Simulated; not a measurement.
# Rb2O2Mn2, PBE +U with spin-orbit coupling: a self-consistent calculation at fixed positions

Program: an electronic-structure code (development build), plane waves with its own PAW datasets. The cell is a known structure type with other elements put in, at an estimated volume. It was generated, and needn't be a real material.

## Input

Lengths are in Å, energies in eV and positions fractional. Keys for the starting density, mixing and convergence are left out.

```yaml
crystal:
  lattice:
    - [4.374633, 0.0, 0.0]
    - [0.0, 4.374633, 0.0]
    - [0.0, 0.0, 7.674746]
  atoms:
    - { symbol: Rb, position: [0.0, 0.5, 0.656] }
    - { symbol: Rb, position: [0.5, 0.0, 0.344] }
    - { symbol: O, position: [0.0, 0.5, 0.196] }
    - { symbol: O, position: [0.5, 0.0, 0.804] }
    - { symbol: Mn, position: [0.0, 0.0, 0.0], spin: 4.5, spin_axis: [0.0, 0.0, 1.0] }
    - { symbol: Mn, position: [0.5, 0.5, 0.0], spin: -4.5, spin_axis: [0.0, 0.0, 1.0] }
kpoints:
  mp_grid: { grid: [4, 4, 3], shift: [0.5, 0.5, 0.5] }
magnetization:
  noncollinear: true
  spin_orbit: true
scf:
  occupations: { method: fermi_dirac, width: 0.0299 }
hamiltonian:
  pseudopotentials: { kind: paw_fr }
  xc: pbe
  hubbard:
    sites: [{ species: Mn, l: d, u_eff: 1.55 }]
    projectors: all-electron-ortho-atomic
basis:
  ecutwfc: 420
```

## Result

- Free energy: -15463.6773 eV per cell, -2577.2796 eV per atom (its zero depends on the PAW datasets)
- Energy extrapolated to zero smearing: -15463.6733 eV per cell
- Valence electrons: 60
- k-points at the start of the run: 9
- Spin: spinor wavefunctions
- Total spin moment of the cell: about (0.0, 0.0, 0.0) μB

Electrons near each atom are the smooth valence density's integral over a sphere (radii in Å: Rb 1.40, O 0.95, Mn 1.40). The spheres may overlap, only waves up to 11 Å⁻¹ are summed, and the values aren't ionic charges. The spin moments are the program's own, under a smooth weight round each atom that overlaps its neighbours', so an atom can show some of a neighbour's spin and they needn't add up to the total.

| Atom | Electrons | Spin moment (x, y, z), μB |
|---|---|---|
| Rb 1 | 7.47 | 0.00, 0.00, 0.00 |
| Rb 2 | 7.47 | 0.00, 0.00, 0.00 |
| O 3 | 5.40 | 0.00, 0.00, 0.00 |
| O 4 | 5.40 | 0.00, 0.00, 0.00 |
| Mn 5 | 13.65 | 0.00, 0.00, 4.24 |
| Mn 6 | 13.65 | 0.00, 0.00, -4.24 |

Eigenvalues of the Hubbard occupation matrices (spin and orbital together):

- Mn 5 3d: 0.04 0.05 0.06 0.06 0.09 0.99 0.99 0.99 0.99 1.00
- Mn 6 3d: 0.04 0.05 0.06 0.06 0.09 0.99 0.99 0.99 0.99 1.00

Long-wave Fourier components of the smooth valence density, as its integral over the cell times exp(-iG·r), in electrons:

| h k l | d, Å | Re | Im |
|---|---|---|---|
| 0 0 1 | 7.675 | 23.3 | 0.00 |
| 0 0 2 | 3.837 | 11.0 | 0.00 |
| 0 1 1 | 3.801 | 0.00 | 0.92 |
| 0 1 -1 | 3.801 | 0.00 | -0.92 |
| 1 0 1 | 3.801 | 0.00 | -0.92 |
| 1 0 -1 | 3.801 | 0.00 | 0.92 |
| 1 1 0 | 3.093 | 2.87 | 0.00 |
| 1 -1 0 | 3.093 | 2.87 | 0.00 |
| 0 1 2 | 2.885 | 0.00 | 12.7 |
| 0 1 -2 | 2.885 | 0.00 | -12.7 |
| 1 0 2 | 2.885 | 0.00 | -12.7 |
| 1 0 -2 | 2.885 | 0.00 | 12.7 |
| 1 1 1 | 2.869 | 21.5 | 0.00 |
| 1 1 -1 | 2.869 | 21.5 | 0.00 |

This state isn't known to be the ground state.
